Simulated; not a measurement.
# Cd2Tb2F12, PBE: a self-consistent calculation at fixed positions

Program: an electronic-structure code (development build), plane waves with its own PAW datasets. The cell is strained, with displaced atoms. It was generated, and needn't be a real material.

## Input

Lengths are in Å, energies in eV and positions fractional. Keys for the starting density, mixing and convergence are left out.

```yaml
crystal:
  lattice:
    - [5.10911, 0.002483, 0.031686]
    - [0.002483, 5.170972, 0.123462]
    - [0.046997, 0.183121, 7.842338]
  atoms:
    - { symbol: Cd, position: [0.000643, 0.007701, 0.498853] }
    - { symbol: Cd, position: [0.011692, 0.005272, 0.000362] }
    - { symbol: Tb, position: [0.500674, 0.493073, 0.749912] }
    - { symbol: Tb, position: [0.496351, 0.500835, 0.249907] }
    - { symbol: F, position: [0.190874, 0.259943, 0.32082] }
    - { symbol: F, position: [0.738003, 0.203956, 0.819526] }
    - { symbol: F, position: [0.802921, 0.734775, 0.318418] }
    - { symbol: F, position: [0.264869, 0.798589, 0.819817] }
    - { symbol: F, position: [0.808062, 0.730704, 0.673397] }
    - { symbol: F, position: [0.256377, 0.796698, 0.177603] }
    - { symbol: F, position: [0.196779, 0.259226, 0.677421] }
    - { symbol: F, position: [0.739375, 0.20188, 0.174936] }
    - { symbol: F, position: [0.352844, 0.686746, 0.497211] }
    - { symbol: F, position: [0.306015, 0.357888, 0.000853] }
    - { symbol: F, position: [0.650209, 0.304305, 0.503355] }
    - { symbol: F, position: [0.687523, 0.655734, 0.003389] }
kpoints:
  mp_grid: { grid: [4, 4, 3], shift: [0.0, 0.5, 0.0] }
magnetization:
  spin_polarized: false
scf:
  occupations: { method: fermi_dirac }
  lower_state_search: "off"
hamiltonian:
  pseudopotentials: { kind: paw }
  xc: pbe
basis:
  ecutwfc: 420
```

## Result

- Free energy: -46096.2729 eV per cell, -2881.0171 eV per atom (its zero depends on the PAW datasets)
- Energy extrapolated to zero smearing: -46095.4358 eV per cell
- Valence electrons: 162
- k-points at the start of the run: 24
- Spin: not polarised

Electrons near each atom are the smooth valence density's integral over a sphere (radii in Å: Cd 1.40, Tb 1.40, F 0.96). The spheres may overlap, only waves up to 11 Å⁻¹ are summed, and the values aren't ionic charges.

| Atom | Electrons |
|---|---|
| Cd 1 | 18.58 |
| Cd 2 | 18.55 |
| Tb 3 | 17.21 |
| Tb 4 | 17.17 |
| F 5 | 6.73 |
| F 6 | 6.73 |
| F 7 | 6.69 |
| F 8 | 6.70 |
| F 9 | 6.71 |
| F 10 | 6.73 |
| F 11 | 6.71 |
| F 12 | 6.70 |
| F 13 | 6.69 |
| F 14 | 6.70 |
| F 15 | 6.69 |
| F 16 | 6.68 |

Long-wave Fourier components of the smooth valence density, as the integral over the cell of the density times exp(-iG·r), in electrons:

| h k l | d, Å | Re | Im |
|---|---|---|---|
| 0 0 1 | 7.835 | -0.07 | -0.37 |
| 0 1 0 | 5.167 | -3.78 | -1.81 |
| 1 0 0 | 5.109 | -2.12 | -1.58 |
| 0 1 1 | 4.410 | 2.46 | 0.47 |
| 1 0 1 | 4.303 | -1.96 | -1.80 |
| 1 0 -1 | 4.256 | -1.40 | -0.70 |
| 0 1 -1 | 4.223 | 0.03 | 0.69 |
| 0 0 2 | 3.918 | -2.05 | -1.12 |
| 1 1 0 | 3.634 | 60.0 | -1.87 |
| 1 -1 0 | 3.632 | 59.2 | 0.21 |
| 1 1 1 | 3.350 | 1.49 | -0.49 |
| 1 -1 -1 | 3.326 | -3.04 | 0.16 |
| 1 -1 1 | 3.265 | -0.20 | -1.21 |
| 1 1 -1 | 3.245 | 1.99 | -0.63 |

This state isn't known to be the ground state. Spin polarisation was switched off, and a magnetic state may lie much lower.
